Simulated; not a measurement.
# Cu2Sc2O4, r2SCAN +U: a self-consistent calculation at fixed positions

Program: an electronic-structure code (development build), plane waves with its own PAW datasets. The cell matches entry 4000167 of the Crystallography Open Database, at 1.002 times its volume per atom.

## Input

Lengths are in Å, energies in eV and positions fractional. Keys for the starting density, mixing and convergence are left out.

```yaml
crystal:
  lattice:
    - [3.24478882, 0.0, 0.0]
    - [-1.62239441, 2.81007199, 0.0]
    - [0.0, 0.0, 11.44012739]
  atoms:
    - { symbol: Cu, position: [0.3333, 0.6667, 0.25] }
    - { symbol: Cu, position: [0.6666, 0.3333, 0.75] }
    - { symbol: Sc, position: [0.0, 0.0, 0.0] }
    - { symbol: Sc, position: [0.0, 0.0, 0.5] }
    - { symbol: O, position: [0.3333, 0.6667, 0.08994] }
    - { symbol: O, position: [0.6666, 0.3333, 0.58994] }
    - { symbol: O, position: [0.3333, 0.6667, 0.41006] }
    - { symbol: O, position: [0.6667, 0.3334, 0.91006] }
kpoints:
  mp_grid: { grid: [6, 6, 2], shift: [0.0, 0.0, 0.0] }
magnetization:
  spin_polarized: true
scf:
  occupations: { method: fermi_dirac, width: 0.0196 }
hamiltonian:
  pseudopotentials: { kind: paw }
  xc: r2scan
  hubbard:
    projectors: all-electron-ortho-atomic
    sites: [{ species: Cu, l: d, u_eff: 4.2 }, { species: O, l: p, u_eff: 6.1 }]
basis:
  ecutwfc: 500
```

## Result

- Free energy: -19818.6153 eV per cell, -2477.3269 eV per atom (its zero depends on the PAW datasets)
- Energy extrapolated to zero smearing: -19818.6153 eV per cell
- Valence electrons: 84
- k-points at the start of the run: 40
- Spin: collinear, with every site's spin moment under 0.01 μB

Electrons near each atom are the smooth valence density's integral over a sphere (radii in Å: Cu 1.40, Sc 1.40, O 0.95). The spheres may overlap, only waves up to 11 Å⁻¹ are summed, and the values aren't ionic charges.

| Atom | Electrons |
|---|---|
| Cu 1 | 19.01 |
| Cu 2 | 19.01 |
| Sc 3 | 9.71 |
| Sc 4 | 9.71 |
| O 5 | 5.88 |
| O 6 | 5.88 |
| O 7 | 5.88 |
| O 8 | 5.88 |

Long-wave Fourier components of the smooth valence density, as its integral over the cell times exp(-iG·r), in electrons:

| h k l | d, Å | Re | Im |
|---|---|---|---|
| 0 0 2 | 5.720 | -7.29 | 0.00 |
| 0 0 4 | 2.860 | 29.3 | 0.00 |
| 0 1 0 | 2.810 | -11.3 | 0.00 |
| 1 0 0 | 2.810 | -11.3 | -0.01 |
| 1 -1 0 | 2.810 | -11.3 | -0.01 |
| 0 1 1 | 2.729 | 32.1 | 0.00 |
| 0 1 -1 | 2.729 | -32.1 | 0.00 |
| 1 0 1 | 2.729 | -32.1 | -0.01 |
| 1 0 -1 | 2.729 | 32.1 | 0.01 |
| 1 -1 1 | 2.729 | 32.1 | 0.01 |
| 1 -1 -1 | 2.729 | -32.1 | -0.01 |
| 0 1 2 | 2.522 | 20.5 | 0.00 |
| 0 1 -2 | 2.522 | 20.5 | 0.00 |
| 1 0 2 | 2.522 | 20.5 | 0.01 |

This state isn't known to be the ground state.
